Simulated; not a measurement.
# As4Co6Li, r2SCAN: a self-consistent calculation at fixed positions

Program: an electronic-structure code (development build), plane waves with its own PAW datasets. The cell is a known structure type with other elements put in, then strained and with its atoms displaced. It was generated, and needn't be a real material.

## Input

Lengths are in Å, energies in eV and positions fractional. Keys for the starting density, mixing and convergence are left out.

```yaml
crystal:
  lattice:
    - [0.031916, 5.076665, 0.021789]
    - [4.445257, -2.51069, -0.029865]
    - [2.998959, -0.009897, -6.682243]
  atoms:
    - { symbol: As, position: [0.382658, 0.679784, 0.510198] }
    - { symbol: As, position: [0.720201, 0.359919, 0.49312] }
    - { symbol: As, position: [0.130453, 0.272139, 0.853125] }
    - { symbol: As, position: [0.839526, 0.740646, 0.110814] }
    - { symbol: Co, position: [0.371559, 0.692909, 0.208678] }
    - { symbol: Co, position: [0.649245, 0.26986, 0.791022] }
    - { symbol: Li, position: [0.978464, 0.030747, 0.516086] }
    - { symbol: Co, position: [0.633279, 0.733426, 0.806513] }
    - { symbol: Co, position: [0.853788, 0.253376, 0.177099] }
    - { symbol: Co, position: [0.39493, 0.255106, 0.189487] }
    - { symbol: Co, position: [0.068582, 0.688743, 0.78735] }
kpoints:
  mp_grid: { grid: [4, 5, 3], shift: [0.0, 0.5, 0.0] }
magnetization:
  spin_polarized: false
scf:
  occupations: { method: fermi_dirac }
  lower_state_search: "off"
hamiltonian:
  pseudopotentials: { kind: paw }
  xc: r2scan
basis:
  ecutwfc: 500
```

## Result

- Free energy: -50444.8931 eV per cell, -4585.8994 eV per atom (its zero depends on the PAW datasets)
- Energy extrapolated to zero smearing: -50444.6644 eV per cell
- Valence electrons: 165
- k-points at the start of the run: 31
- Spin: not polarised

Electrons near each atom are the smooth valence density's integral over a sphere (radii in Å: As 1.40, Co 1.39, Li 1.40). The spheres may overlap, only waves up to 11 Å⁻¹ are summed, and the values aren't ionic charges.

| Atom | Electrons |
|---|---|
| As 1 | 14.28 |
| As 2 | 14.31 |
| As 3 | 14.58 |
| As 4 | 14.49 |
| Co 5 | 16.88 |
| Co 6 | 17.19 |
| Li 7 | 3.19 |
| Co 8 | 16.88 |
| Co 9 | 16.69 |
| Co 10 | 16.72 |
| Co 11 | 17.01 |

Long-wave Fourier components of the smooth valence density, as its integral over the cell times exp(-iG·r), in electrons:

| h k l | d, Å | Re | Im |
|---|---|---|---|
| 0 0 1 | 6.669 | 19.1 | 4.03 |
| 0 1 1 | 4.361 | -4.80 | -6.50 |
| 1 0 0 | 4.334 | -12.2 | 14.1 |
| 1 -1 0 | 4.276 | -9.86 | 4.43 |
| 0 1 0 | 4.062 | -27.2 | -0.66 |
| 1 0 1 | 4.050 | 3.93 | 12.8 |
| 1 -1 -1 | 4.036 | 8.15 | -0.15 |
| 0 1 2 | 3.343 | 3.81 | 0.80 |
| 0 0 2 | 3.335 | -40.6 | -6.18 |
| 1 0 -1 | 3.325 | 20.4 | -6.50 |
| 1 -1 1 | 3.280 | 22.4 | -2.69 |
| 1 -1 -2 | 2.974 | 8.88 | 0.78 |
| 0 1 -1 | 2.967 | 13.3 | 0.41 |
| 1 0 2 | 2.966 | 7.70 | 5.80 |

This state isn't known to be the ground state.
